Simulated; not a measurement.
# Si2S2Zr2, r2SCAN: a self-consistent calculation at fixed positions

Program: an electronic-structure code (development build), plane waves with its own PAW datasets. The cell is a known structure type with other elements put in, at an estimated volume. It was generated, and needn't be a real material.

## Input

Lengths are in Å, energies in eV and positions fractional. Keys for the starting density, mixing and convergence are left out.

```yaml
crystal:
  lattice:
    - [3.505655, 0.0, 0.0]
    - [0.0, 3.505655, 0.0]
    - [0.0, 0.0, 8.086996]
  atoms:
    - { symbol: Si, position: [0.0, 0.0, 0.0] }
    - { symbol: Si, position: [0.5, 0.5, 0.0] }
    - { symbol: S, position: [0.5, 0.0, 0.6219] }
    - { symbol: S, position: [0.0, 0.5, 0.3781] }
    - { symbol: Zr, position: [0.5, 0.0, 0.2574] }
    - { symbol: Zr, position: [0.0, 0.5, 0.7426] }
kpoints:
  mp_grid: { grid: [5, 5, 3], shift: [0.0, 0.0, 0.5] }
magnetization:
  spin_polarized: false
scf:
  occupations: { method: fermi_dirac, width: 0.0427 }
  lower_state_search: "off"
hamiltonian:
  pseudopotentials: { kind: paw }
  xc: r2scan
basis:
  ecutwfc: 500
```

## Result

- Free energy: -11487.7019 eV per cell, -1914.6170 eV per atom (its zero depends on the PAW datasets)
- Energy extrapolated to zero smearing: -11487.6973 eV per cell
- Valence electrons: 44
- k-points at the start of the run: 12
- Spin: not polarised

Electrons near each atom are the smooth valence density's integral over a sphere (radii in Å: Si 1.40, S 1.32, Zr 1.40). The spheres may overlap, only waves up to 11 Å⁻¹ are summed, and the values aren't ionic charges.

| Atom | Electrons |
|---|---|
| Si 1 | 3.80 |
| Si 2 | 3.80 |
| S 3 | 5.50 |
| S 4 | 5.50 |
| Zr 5 | 10.14 |
| Zr 6 | 10.14 |

Long-wave Fourier components of the smooth valence density, as its integral over the cell times exp(-iG·r), in electrons:

| h k l | d, Å | Re | Im |
|---|---|---|---|
| 0 0 1 | 8.087 | -1.93 | 0.00 |
| 0 0 2 | 4.043 | -11.3 | 0.00 |
| 0 1 1 | 3.216 | 0.00 | -8.63 |
| 0 1 -1 | 3.216 | 0.00 | 8.63 |
| 1 0 1 | 3.216 | 0.00 | 8.63 |
| 1 0 -1 | 3.216 | 0.00 | -8.63 |
| 0 0 3 | 2.696 | 5.56 | 0.00 |
| 0 1 2 | 2.649 | 0.00 | -3.36 |
| 0 1 -2 | 2.649 | 0.00 | 3.36 |
| 1 0 2 | 2.649 | 0.00 | 3.36 |
| 1 0 -2 | 2.649 | 0.00 | -3.36 |
| 1 1 0 | 2.479 | -11.6 | 0.00 |
| 1 -1 0 | 2.479 | -11.6 | 0.00 |
| 1 1 1 | 2.370 | 3.45 | 0.00 |

This state isn't known to be the ground state.
